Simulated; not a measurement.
# SnSe4Cu2HgLi3Bi2, r2SCAN: a self-consistent calculation at fixed positions

Program: an electronic-structure code (development build), plane waves with its own PAW datasets. The cell is a stack of two films. It was generated, and needn't be a real material.

## Input

Lengths are in Å, energies in eV and positions fractional. Keys for the starting density, mixing and convergence are left out.

```yaml
crystal:
  lattice:
    - [6.282084, 0.010017, 0.049532]
    - [2.18331, -4.706883, -0.069046]
    - [0.078301, 0.17983, 10.036849]
  atoms:
    - { symbol: Sn, position: [0.531606, 0.258405, 0.043054] }
    - { symbol: Se, position: [0.635464, 0.983984, 0.569197] }
    - { symbol: Se, position: [0.818269, 0.935444, 0.094774] }
    - { symbol: Se, position: [0.44836, 0.517326, 0.241677] }
    - { symbol: Se, position: [0.085393, 0.226124, 0.391724] }
    - { symbol: Cu, position: [0.152327, 0.968543, 0.190243] }
    - { symbol: Cu, position: [0.353434, 0.354068, 0.474825] }
    - { symbol: Hg, position: [0.700071, 0.748342, 0.345919] }
    - { symbol: Li, position: [0.937384, 0.492119, 0.704222] }
    - { symbol: Li, position: [0.007795, 0.031836, 0.856836] }
    - { symbol: Li, position: [0.58086, 0.719715, 0.950451] }
    - { symbol: Bi, position: [0.311081, 0.753676, 0.650994] }
    - { symbol: Bi, position: [0.391895, 0.286666, 0.797932] }
kpoints:
  mp_grid: { grid: [3, 4, 2], shift: [0.5, 0.0, 0.5] }
magnetization:
  spin_polarized: false
scf:
  occupations: { method: fermi_dirac, width: 0.0594 }
  lower_state_search: "off"
hamiltonian:
  pseudopotentials: { kind: paw }
  xc: r2scan
basis:
  ecutwfc: 500
```

## Result

- Free energy: -80474.2407 eV per cell, -6190.3262 eV per atom (its zero depends on the PAW datasets)
- Energy extrapolated to zero smearing: -80474.2146 eV per cell
- Valence electrons: 175
- k-points at the start of the run: 12
- Spin: not polarised

Electrons near each atom are the smooth valence density's integral over a sphere (radii in Å: Sn 1.40, Se 1.40, Cu 1.40, Hg 1.40, Li 1.40, Bi 1.40). The spheres may overlap, only waves up to 11 Å⁻¹ are summed, and the values aren't ionic charges.

| Atom | Electrons |
|---|---|
| Sn 1 | 13.24 |
| Se 2 | 15.23 |
| Se 3 | 15.80 |
| Se 4 | 15.31 |
| Se 5 | 15.14 |
| Cu 6 | 18.52 |
| Cu 7 | 18.83 |
| Hg 8 | 18.64 |
| Li 9 | 2.43 |
| Li 10 | 2.51 |
| Li 11 | 2.61 |
| Bi 12 | 12.97 |
| Bi 13 | 13.07 |

Long-wave Fourier components of the smooth valence density, as its integral over the cell times exp(-iG·r), in electrons:

| h k l | d, Å | Re | Im |
|---|---|---|---|
| 0 0 1 | 10.031 | -22.5 | -36.1 |
| 1 0 0 | 5.701 | -33.5 | -14.8 |
| 1 0 1 | 5.021 | 14.9 | 1.63 |
| 0 0 2 | 5.016 | -3.23 | -9.84 |
| 1 0 -1 | 4.895 | 1.06 | 23.2 |
| 1 1 0 | 4.735 | -1.45 | 25.2 |
| 0 1 0 | 4.708 | 17.2 | -7.95 |
| 0 1 -1 | 4.323 | 4.31 | 6.26 |
| 1 1 -1 | 4.302 | 41.7 | 17.9 |
| 1 1 1 | 4.262 | 12.4 | -1.37 |
| 0 1 1 | 4.204 | 19.5 | -4.09 |
| 1 0 2 | 3.822 | -6.49 | 18.9 |
| 1 0 -2 | 3.712 | -9.15 | 11.6 |
| 0 1 -2 | 3.496 | -12.2 | 6.24 |

This state isn't known to be the ground state.
